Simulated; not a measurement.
# Ga8Eu4, PBE: a self-consistent calculation at fixed positions

Program: an electronic-structure code (development build), plane waves with its own PAW datasets. The cell is a crystal's, with a point defect. It was generated, and needn't be a real material.

## Input

Lengths are in Å, energies in eV and positions fractional. Keys for the starting density, mixing and convergence are left out.

```yaml
crystal:
  lattice:
    - [3.343932, 5.753876, -0.046508]
    - [-3.339666, 5.751413, 0.011776]
    - [-0.094255, -0.032429, 10.775021]
  atoms:
    - { symbol: Ga, position: [0.286412, 0.367484, 0.050901] }
    - { symbol: Eu, position: [0.716961, 0.693393, 0.551787] }
    - { symbol: Eu, position: [0.307127, 0.332817, 0.424264] }
    - { symbol: Eu, position: [0.671678, 0.699332, 0.92347] }
    - { symbol: Ga, position: [0.992034, 0.076197, 0.001501] }
    - { symbol: Ga, position: [0.960675, 0.08568, 0.493933] }
    - { symbol: Eu, position: [0.831964, 0.860753, 0.254186] }
    - { symbol: Ga, position: [0.174985, 0.684581, 0.727478] }
    - { symbol: Ga, position: [0.309131, 0.839919, 0.240412] }
    - { symbol: Ga, position: [0.218921, 0.154959, 0.777547] }
    - { symbol: Ga, position: [0.831465, 0.326533, 0.224957] }
    - { symbol: Ga, position: [0.737749, 0.113261, 0.743337] }
kpoints:
  mp_grid: { grid: [3, 3, 2], shift: [0.0, 0.5, 0.5] }
magnetization:
  spin_polarized: false
scf:
  occupations: { method: gaussian, width: 0.1324 }
  lower_state_search: "off"
hamiltonian:
  pseudopotentials: { kind: paw }
  xc: pbe
basis:
  ecutwfc: 420
```

## Result

- Free energy: -65300.6185 eV per cell, -5441.7182 eV per atom (its zero depends on the PAW datasets)
- Energy extrapolated to zero smearing: -65300.2326 eV per cell
- Valence electrons: 172
- k-points at the start of the run: 9
- Spin: not polarised

Electrons near each atom are the smooth valence density's integral over a sphere (radii in Å: Ga 1.40, Eu 1.40). The spheres may overlap, only waves up to 11 Å⁻¹ are summed, and the values aren't ionic charges.

| Atom | Electrons |
|---|---|
| Ga 1 | 11.51 |
| Eu 2 | 14.64 |
| Eu 3 | 14.64 |
| Eu 4 | 14.59 |
| Ga 5 | 11.66 |
| Ga 6 | 11.65 |
| Eu 7 | 14.69 |
| Ga 8 | 11.58 |
| Ga 9 | 11.65 |
| Ga 10 | 11.60 |
| Ga 11 | 11.69 |
| Ga 12 | 11.64 |

Long-wave Fourier components of the smooth valence density, as its integral over the cell times exp(-iG·r), in electrons:

| h k l | d, Å | Re | Im |
|---|---|---|---|
| 0 0 1 | 10.774 | -1.16 | -3.00 |
| 1 0 0 | 5.780 | 20.8 | 6.54 |
| 0 1 0 | 5.777 | 16.8 | -1.76 |
| 1 1 0 | 5.753 | -1.08 | -1.26 |
| 0 0 2 | 5.387 | -10.4 | 3.54 |
| 1 0 -1 | 5.133 | -2.64 | -0.72 |
| 0 1 1 | 5.117 | -1.39 | 0.70 |
| 1 1 -1 | 5.087 | 3.78 | -4.42 |
| 0 1 -1 | 5.066 | 2.22 | -3.99 |
| 1 1 1 | 5.062 | 1.08 | -13.5 |
| 1 0 1 | 5.056 | 0.95 | -6.82 |
| 1 0 -2 | 3.977 | -5.47 | 8.41 |
| 0 1 2 | 3.964 | -9.76 | -7.18 |
| 1 1 -2 | 3.944 | -17.4 | 1.68 |

This state isn't known to be the ground state.
